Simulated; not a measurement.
# Ag3SISi4Te4, a composed functional: a self-consistent calculation at fixed positions

Program: an electronic-structure code (development build), plane waves with its own PAW datasets. The cell is a stack of two films. It was generated, and needn't be a real material.

## Input

Lengths are in Å, energies in eV and positions fractional. Keys for the starting density, mixing and convergence are left out.

```yaml
crystal:
  lattice:
    - [7.036218, 0.103663, -0.017385]
    - [-0.076813, -5.22021, -0.016796]
    - [-0.020101, 0.026209, 8.21112]
  atoms:
    - { symbol: Ag, position: [0.735891, 0.231631, 0.296891] }
    - { symbol: Ag, position: [0.256834, 0.204553, 0.2992] }
    - { symbol: Ag, position: [0.475612, 0.748297, 0.128564] }
    - { symbol: S, position: [0.479212, 0.248431, 0.085067] }
    - { symbol: I, position: [0.988419, 0.745036, 0.071172] }
    - { symbol: Si, position: [0.260059, 0.403109, 0.782697] }
    - { symbol: Si, position: [0.636044, 0.90191, 0.538151] }
    - { symbol: Si, position: [0.79684, 0.264589, 0.797784] }
    - { symbol: Si, position: [0.172318, 0.737408, 0.535717] }
    - { symbol: Te, position: [0.394363, 0.942346, 0.813728] }
    - { symbol: Te, position: [0.547754, 0.409603, 0.531071] }
    - { symbol: Te, position: [0.898274, 0.71166, 0.79773] }
    - { symbol: Te, position: [0.019635, 0.208512, 0.543839] }
kpoints:
  mp_grid: { grid: [3, 4, 3], shift: [0.5, 0.0, 0.0] }
magnetization:
  spin_polarized: false
scf:
  occupations: { method: cold, width: 0.0338 }
  lower_state_search: "off"
hamiltonian:
  pseudopotentials: { kind: paw }
  xc: { exchange: slater, correlation: none }
basis:
  ecutwfc: 420
```

## Result

- Free energy: -59135.9296 eV per cell, -4548.9177 eV per atom (its zero depends on the PAW datasets)
- Energy extrapolated to zero smearing: -59135.9293 eV per cell
- Valence electrons: 160
- k-points at the start of the run: 19
- Spin: not polarised

Electrons near each atom are the smooth valence density's integral over a sphere (radii in Å: Ag 1.40, S 1.32, I 1.40, Si 1.40, Te 1.40). The spheres may overlap, only waves up to 11 Å⁻¹ are summed, and the values aren't ionic charges.

| Atom | Electrons |
|---|---|
| Ag 1 | 18.12 |
| Ag 2 | 18.11 |
| Ag 3 | 17.91 |
| S 4 | 5.29 |
| I 5 | 15.24 |
| Si 6 | 3.09 |
| Si 7 | 3.09 |
| Si 8 | 3.22 |
| Si 9 | 2.99 |
| Te 10 | 14.13 |
| Te 11 | 14.24 |
| Te 12 | 14.48 |
| Te 13 | 14.26 |

Long-wave Fourier components of the smooth valence density, as its integral over the cell times exp(-iG·r), in electrons:

| h k l | d, Å | Re | Im |
|---|---|---|---|
| 0 0 1 | 8.211 | -2.86 | -14.1 |
| 1 0 0 | 7.034 | -8.69 | -0.67 |
| 1 0 -1 | 5.355 | -0.60 | -15.8 |
| 1 0 1 | 5.329 | -4.18 | 8.51 |
| 0 1 0 | 5.218 | 6.93 | -8.56 |
| 0 1 -1 | 4.417 | 28.7 | 47.0 |
| 0 1 1 | 4.391 | -16.0 | 45.8 |
| 1 -1 0 | 4.251 | 0.58 | -15.2 |
| 1 1 0 | 4.133 | -0.88 | -7.74 |
| 0 0 2 | 4.106 | -12.7 | -6.51 |
| 1 -1 1 | 3.779 | -3.97 | -11.3 |
| 1 -1 -1 | 3.772 | -22.1 | -6.71 |
| 1 1 -1 | 3.704 | -15.1 | 20.1 |
| 1 1 1 | 3.680 | -16.3 | -2.57 |

This state isn't known to be the ground state.
